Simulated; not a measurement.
# Ga2Ge4, PBE: a self-consistent calculation at fixed positions

Program: an electronic-structure code (development build), plane waves with its own PAW datasets. The cell is a known structure type with other elements put in, at an estimated volume. It was generated, and needn't be a real material.

## Input

Lengths are in Å, energies in eV and positions fractional. Keys for the starting density, mixing and convergence are left out.

```yaml
crystal:
  lattice:
    - [5.259407, 0.0, 0.0]
    - [0.0, 6.05558, 0.0]
    - [0.0, 0.0, 2.950855]
  atoms:
    - { symbol: Ga, position: [0.0, 0.0, 0.0] }
    - { symbol: Ga, position: [0.5, 0.5, 0.5] }
    - { symbol: Ge, position: [0.1617, 0.3727, 0.0] }
    - { symbol: Ge, position: [0.8383, 0.6273, 0.0] }
    - { symbol: Ge, position: [0.6617, 0.1273, 0.5] }
    - { symbol: Ge, position: [0.3383, 0.8727, 0.5] }
kpoints:
  mp_grid: { grid: [4, 3, 6], shift: [0.0, 0.5, 0.5] }
magnetization:
  spin_polarized: false
scf:
  occupations: { method: fermi_dirac }
  lower_state_search: "off"
hamiltonian:
  pseudopotentials: { kind: paw }
  xc: pbe
basis:
  ecutwfc: 420
```

## Result

- Free energy: -24742.4641 eV per cell, -4123.7440 eV per atom (its zero depends on the PAW datasets)
- Energy extrapolated to zero smearing: -24742.4326 eV per cell
- Valence electrons: 82
- k-points at the start of the run: 18
- Spin: not polarised

Electrons near each atom are the smooth valence density's integral over a sphere (radii in Å: Ga 1.40, Ge 1.40). The spheres may overlap, only waves up to 11 Å⁻¹ are summed, and the values aren't ionic charges.

| Atom | Electrons |
|---|---|
| Ga 1 | 12.71 |
| Ga 2 | 12.71 |
| Ge 3 | 13.26 |
| Ge 4 | 13.26 |
| Ge 5 | 13.26 |
| Ge 6 | 13.26 |

Long-wave Fourier components of the smooth valence density, as its integral over the cell times exp(-iG·r), in electrons:

| h k l | d, Å | Re | Im |
|---|---|---|---|
| 1 1 0 | 3.971 | 4.45 | 0.00 |
| 1 -1 0 | 3.971 | 4.45 | 0.00 |
| 0 2 0 | 3.028 | 17.2 | 0.00 |
| 0 1 1 | 2.653 | -8.13 | 0.00 |
| 0 1 -1 | 2.653 | -8.13 | 0.00 |
| 2 0 0 | 2.630 | 0.94 | 0.00 |
| 1 2 0 | 2.624 | 30.2 | 0.00 |
| 1 -2 0 | 2.624 | -30.2 | 0.00 |
| 1 0 1 | 2.574 | 35.2 | 0.00 |
| 1 0 -1 | 2.574 | 35.2 | 0.00 |
| 2 1 0 | 2.412 | -21.6 | 0.00 |
| 2 -1 0 | 2.412 | 21.6 | 0.00 |
| 1 1 1 | 2.369 | -20.3 | 0.00 |
| 1 1 -1 | 2.369 | -20.3 | 0.00 |

This state isn't known to be the ground state.
